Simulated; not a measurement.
# Nb2O7SrLi2, r2SCAN: a self-consistent calculation at fixed positions

Program: an electronic-structure code (development build), plane waves with its own PAW datasets. The cell is a known structure type with other elements put in, at an estimated volume. It was generated, and needn't be a real material.

## Input

Lengths are in Å, energies in eV and positions fractional. Keys for the starting density, mixing and convergence are left out.

```yaml
crystal:
  lattice:
    - [0.0, 3.912579, 0.0]
    - [3.912579, 0.0, 0.0]
    - [1.956289, 1.956289, -9.014018]
  atoms:
    - { symbol: Nb, position: [0.38532, 0.38532, 0.22936] }
    - { symbol: Nb, position: [0.61468, 0.61468, 0.77064] }
    - { symbol: O, position: [0.2817, 0.2817, 0.4366] }
    - { symbol: O, position: [0.7183, 0.7183, 0.5634] }
    - { symbol: O, position: [0.6014, 0.1014, 0.7972] }
    - { symbol: O, position: [0.1014, 0.6014, 0.7972] }
    - { symbol: O, position: [0.3986, 0.8986, 0.2028] }
    - { symbol: O, position: [0.8986, 0.3986, 0.2028] }
    - { symbol: Sr, position: [0.0, 0.0, 0.0] }
    - { symbol: O, position: [0.5, 0.5, 0.0] }
    - { symbol: Li, position: [0.75, 0.25, 0.5] }
    - { symbol: Li, position: [0.25, 0.75, 0.5] }
kpoints:
  mp_grid: { grid: [5, 5, 2], shift: [0.0, 0.0, 0.0] }
magnetization:
  spin_polarized: false
scf:
  occupations: { method: gaussian, width: 0.0476 }
  lower_state_search: "off"
hamiltonian:
  pseudopotentials: { kind: paw }
  xc: r2scan
basis:
  ecutwfc: 500
```

## Result

- Free energy: -17089.4374 eV per cell, -1424.1198 eV per atom (its zero depends on the PAW datasets)
- Energy extrapolated to zero smearing: -17089.4374 eV per cell
- Valence electrons: 84
- k-points at the start of the run: 18
- Spin: not polarised

Electrons near each atom are the smooth valence density's integral over a sphere (radii in Å: Nb 1.40, O 0.95, Sr 1.40, Li 1.40). The spheres may overlap, only waves up to 11 Å⁻¹ are summed, and the values aren't ionic charges.

| Atom | Electrons |
|---|---|
| Nb 1 | 12.19 |
| Nb 2 | 12.19 |
| O 3 | 5.80 |
| O 4 | 5.80 |
| O 5 | 5.83 |
| O 6 | 5.83 |
| O 7 | 5.83 |
| O 8 | 5.83 |
| Sr 9 | 8.07 |
| O 10 | 5.81 |
| Li 11 | 3.29 |
| Li 12 | 3.29 |

Long-wave Fourier components of the smooth valence density, as the integral over the cell of the density times exp(-iG·r), in electrons:

| h k l | d, Å | Re | Im |
|---|---|---|---|
| 0 0 1 | 9.014 | 8.38 | 0.00 |
| 0 0 2 | 4.507 | -11.3 | 0.00 |
| 0 1 1 | 3.824 | -13.6 | 0.00 |
| 1 0 1 | 3.824 | -13.6 | 0.00 |
| 0 1 0 | 3.824 | -13.6 | 0.00 |
| 1 0 0 | 3.824 | -13.6 | 0.00 |
| 0 1 2 | 3.279 | 13.7 | 0.00 |
| 0 1 -1 | 3.279 | 13.7 | 0.00 |
| 1 0 2 | 3.279 | 13.7 | 0.00 |
| 1 0 -1 | 3.279 | 13.7 | 0.00 |
| 0 0 3 | 3.005 | -17.0 | 0.00 |
| 1 1 1 | 2.767 | 8.46 | 0.00 |
| 1 -1 0 | 2.767 | 8.46 | 0.00 |
| 0 1 -2 | 2.651 | 2.96 | 0.00 |

This state isn't known to be the ground state.
